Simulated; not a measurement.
# Na2S, PBE0: a self-consistent calculation at fixed positions

Program: an electronic-structure code (development build), plane waves with its own PAW datasets. The cell matches entry 9009064 of the Crystallography Open Database, at 0.979 times its volume per atom.

## Input

Lengths are in Å, energies in eV and positions fractional. Keys for the starting density, mixing and convergence are left out.

```yaml
crystal:
  lattice:
    - [0.0, 3.23978474, 3.23978474]
    - [3.23978474, 0.0, 3.23978474]
    - [3.23978474, 3.23978474, 0.0]
  atoms:
    - { symbol: Na, position: [0.25, 0.25, 0.25] }
    - { symbol: Na, position: [0.75, 0.75, 0.75] }
    - { symbol: S, position: [0.0, 0.0, 0.0] }
kpoints:
  mp_grid: { grid: [2, 2, 2], shift: [0, 0, 0] }
magnetization:
  spin_polarized: false
scf:
  occupations: { method: methfessel_paxton, width: 0.015 }
hamiltonian:
  pseudopotentials: { kind: paw }
  xc: pbe0
basis:
  ecutwfc: 420
```

## Result

The hybrid ran on the mesh above. Its free energy and density were then corrected to a 5×5×5 mesh, by adding the change that a PBE run showed between the two meshes.

- Free energy: -3879.6547 eV per cell, -1293.2182 eV per atom (its zero depends on the PAW datasets)
- Valence electrons: 24
- k-points at the start of the run: 3
- Spin: not polarised

Electrons near each atom are the smooth valence density's integral over a sphere (radii in Å: Na 1.40, S 1.32). The spheres may overlap, only waves up to 11 Å⁻¹ are summed, and the values aren't ionic charges.

| Atom | Electrons |
|---|---|
| Na 1 | 8.32 |
| Na 2 | 8.32 |
| S 3 | 5.34 |

Long-wave Fourier components of the smooth valence density, as its integral over the cell times exp(-iG·r), in electrons:

| h k l | d, Å | Re | Im |
|---|---|---|---|
| 0 1 0 | 3.741 | 3.77 | 0.00 |
| 1 0 0 | 3.741 | 3.77 | 0.00 |
| 0 0 1 | 3.741 | 3.77 | 0.00 |
| 1 1 1 | 3.741 | 3.77 | 0.00 |
| 0 1 1 | 3.240 | -10.7 | 0.00 |
| 1 0 1 | 3.240 | -10.7 | 0.00 |
| 1 1 0 | 3.240 | -10.7 | 0.00 |
| 1 -1 0 | 2.291 | 13.0 | 0.00 |
| 0 1 -1 | 2.291 | 13.0 | 0.00 |
| 1 0 -1 | 2.291 | 13.0 | 0.00 |
| 1 2 1 | 2.291 | 13.0 | 0.00 |
| 2 1 1 | 2.291 | 13.0 | 0.00 |
| 1 1 2 | 2.291 | 13.0 | 0.00 |
| 1 2 0 | 1.954 | 0.61 | 0.00 |

This state isn't known to be the ground state.
